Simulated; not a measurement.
# O8Hg2Co4Ge2, a composed functional: a self-consistent calculation at fixed positions

Program: an electronic-structure code (development build), plane waves with its own PAW datasets. The cell is a known structure type with other elements put in, then strained and with its atoms displaced. It was generated, and needn't be a real material.

## Input

Lengths are in Å, energies in eV and positions fractional. Keys for the starting density, mixing and convergence are left out.

```yaml
crystal:
  lattice:
    - [6.790314, -0.032211, 0.04723]
    - [-0.025356, 5.207128, -0.002307]
    - [0.058953, -0.002368, 5.205005]
  atoms:
    - { symbol: O, position: [0.261619, 0.743676, 0.346532] }
    - { symbol: O, position: [0.771062, 0.205654, 0.816209] }
    - { symbol: Hg, position: [0.024447, 0.184013, 0.0091] }
    - { symbol: Hg, position: [0.521124, 0.799103, 0.531932] }
    - { symbol: O, position: [0.739498, 0.653941, 0.432252] }
    - { symbol: O, position: [0.24237, 0.362102, 0.917302] }
    - { symbol: O, position: [0.539675, 0.093172, 0.380789] }
    - { symbol: O, position: [0.037622, 0.886534, 0.887732] }
    - { symbol: Co, position: [0.763358, 0.689845, 0.013169] }
    - { symbol: Co, position: [0.243148, 0.283673, 0.527617] }
    - { symbol: Ge, position: [0.262029, 0.675169, 0.985521] }
    - { symbol: Ge, position: [0.778804, 0.299033, 0.491727] }
    - { symbol: O, position: [0.942874, 0.169913, 0.316679] }
    - { symbol: O, position: [0.424136, 0.832638, 0.832022] }
    - { symbol: Co, position: [0.488604, 0.204489, 0.035503] }
    - { symbol: Co, position: [0.004665, 0.805106, 0.52118] }
kpoints:
  mp_grid: { grid: [3, 4, 4], shift: [0.5, 0.5, 0.5] }
magnetization:
  spin_polarized: false
scf:
  occupations: { method: fermi_dirac }
  lower_state_search: "off"
hamiltonian:
  pseudopotentials: { kind: paw }
  xc: { exchange: r2scan, correlation: pbe }
basis:
  ecutwfc: 500
```

## Result

- Free energy: -61292.1234 eV per cell, -3830.7577 eV per atom (its zero depends on the PAW datasets)
- Energy extrapolated to zero smearing: -61291.8388 eV per cell
- Valence electrons: 184
- k-points at the start of the run: 24
- Spin: not polarised

Electrons near each atom are the smooth valence density's integral over a sphere (radii in Å: O 0.95, Hg 1.40, Co 1.39, Ge 1.40). The spheres may overlap, only waves up to 11 Å⁻¹ are summed, and the values aren't ionic charges.

| Atom | Electrons |
|---|---|
| O 1 | 5.74 |
| O 2 | 5.81 |
| Hg 3 | 21.05 |
| Hg 4 | 20.91 |
| O 5 | 5.97 |
| O 6 | 6.09 |
| O 7 | 5.98 |
| O 8 | 6.07 |
| Co 9 | 16.06 |
| Co 10 | 16.16 |
| Ge 11 | 15.28 |
| Ge 12 | 14.92 |
| O 13 | 6.27 |
| O 14 | 6.27 |
| Co 15 | 16.62 |
| Co 16 | 16.72 |

Long-wave Fourier components of the smooth valence density, as its integral over the cell times exp(-iG·r), in electrons:

| h k l | d, Å | Re | Im |
|---|---|---|---|
| 1 0 0 | 6.789 | 3.80 | -2.74 |
| 0 1 0 | 5.207 | 12.0 | -0.09 |
| 0 0 1 | 5.205 | -0.31 | 3.41 |
| 1 0 1 | 4.167 | 9.50 | -5.73 |
| 1 -1 0 | 4.151 | 5.96 | 7.50 |
| 1 1 0 | 4.113 | -3.11 | -6.39 |
| 1 0 -1 | 4.095 | -1.77 | -6.66 |
| 0 1 -1 | 3.682 | 3.19 | -10.8 |
| 0 1 1 | 3.680 | -8.43 | -9.68 |
| 2 0 0 | 3.395 | 2.89 | 3.01 |
| 1 -1 1 | 3.264 | 1.31 | 0.35 |
| 1 1 1 | 3.243 | 3.94 | 5.76 |
| 1 -1 -1 | 3.227 | 11.6 | -3.39 |
| 1 1 -1 | 3.211 | 3.11 | 3.76 |

This state isn't known to be the ground state.
